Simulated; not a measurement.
# Cl7BI3, r2SCAN: a self-consistent calculation at fixed positions

Program: an electronic-structure code (development build), plane waves with its own PAW datasets. The cell is a crystal's, with a point defect. It was generated, and needn't be a real material.

## Input

Lengths are in Å, energies in eV and positions fractional. Keys for the starting density, mixing and convergence are left out.

```yaml
crystal:
  lattice:
    - [6.783503, -0.004169, 0.021133]
    - [0.992411, 6.871988, 0.041308]
    - [0.953406, 0.119622, 7.487343]
  atoms:
    - { symbol: Cl, position: [0.499954, 0.23777, 0.921988] }
    - { symbol: Cl, position: [0.483016, 0.741876, 0.093305] }
    - { symbol: Cl, position: [0.828283, 0.225784, 0.501319] }
    - { symbol: Cl, position: [0.168634, 0.770185, 0.501301] }
    - { symbol: Cl, position: [0.725243, 0.70661, 0.424724] }
    - { symbol: Cl, position: [0.275753, 0.32334, 0.552741] }
    - { symbol: B, position: [0.02336, 0.490973, 0.494812] }
    - { symbol: I, position: [0.987741, 0.003449, 0.991046] }
    - { symbol: I, position: [0.66492, 0.230554, 0.175793] }
    - { symbol: I, position: [0.335567, 0.764947, 0.838017] }
    - { symbol: Cl, position: [0.095576, 0.475034, 0.190437] }
kpoints:
  mp_grid: { grid: [3, 3, 3], shift: [0.0, 0.5, 0.0] }
magnetization:
  spin_polarized: false
scf:
  occupations: { method: fermi_dirac, width: 0.0373 }
  lower_state_search: "off"
hamiltonian:
  pseudopotentials: { kind: paw }
  xc: r2scan
basis:
  ecutwfc: 500
```

## Result

- Free energy: -30325.4455 eV per cell, -2756.8587 eV per atom (its zero depends on the PAW datasets)
- Energy extrapolated to zero smearing: -30325.4166 eV per cell
- Valence electrons: 103
- k-points at the start of the run: 14
- Spin: not polarised

Electrons near each atom are the smooth valence density's integral over a sphere (radii in Å: Cl 1.28, B 1.15, I 1.40). The spheres may overlap, only waves up to 11 Å⁻¹ are summed, and the values aren't ionic charges.

| Atom | Electrons |
|---|---|
| Cl 1 | 6.19 |
| Cl 2 | 6.21 |
| Cl 3 | 6.08 |
| Cl 4 | 6.09 |
| Cl 5 | 6.04 |
| Cl 6 | 6.16 |
| B 7 | 2.07 |
| I 8 | 15.00 |
| I 9 | 14.95 |
| I 10 | 15.00 |
| Cl 11 | 6.10 |

Long-wave Fourier components of the smooth valence density, as its integral over the cell times exp(-iG·r), in electrons:

| h k l | d, Å | Re | Im |
|---|---|---|---|
| 0 0 1 | 7.484 | 16.5 | -7.02 |
| 0 1 0 | 6.871 | 7.30 | -0.90 |
| 1 0 0 | 6.662 | -0.98 | -3.21 |
| 1 0 1 | 5.317 | 15.1 | -3.84 |
| 1 1 0 | 5.153 | 29.9 | 4.83 |
| 0 1 1 | 5.117 | 2.59 | 6.02 |
| 0 1 -1 | 5.008 | 31.9 | -5.65 |
| 1 0 -1 | 4.693 | -26.6 | 1.76 |
| 1 1 1 | 4.487 | 30.3 | 5.25 |
| 1 -1 0 | 4.483 | -14.7 | 6.56 |
| 1 1 -1 | 4.036 | 12.6 | -4.74 |
| 1 -1 1 | 3.970 | -1.72 | 5.28 |
| 0 0 2 | 3.742 | 17.0 | -0.27 |
| 1 -1 -1 | 3.732 | 2.09 | -2.19 |

This state isn't known to be the ground state.
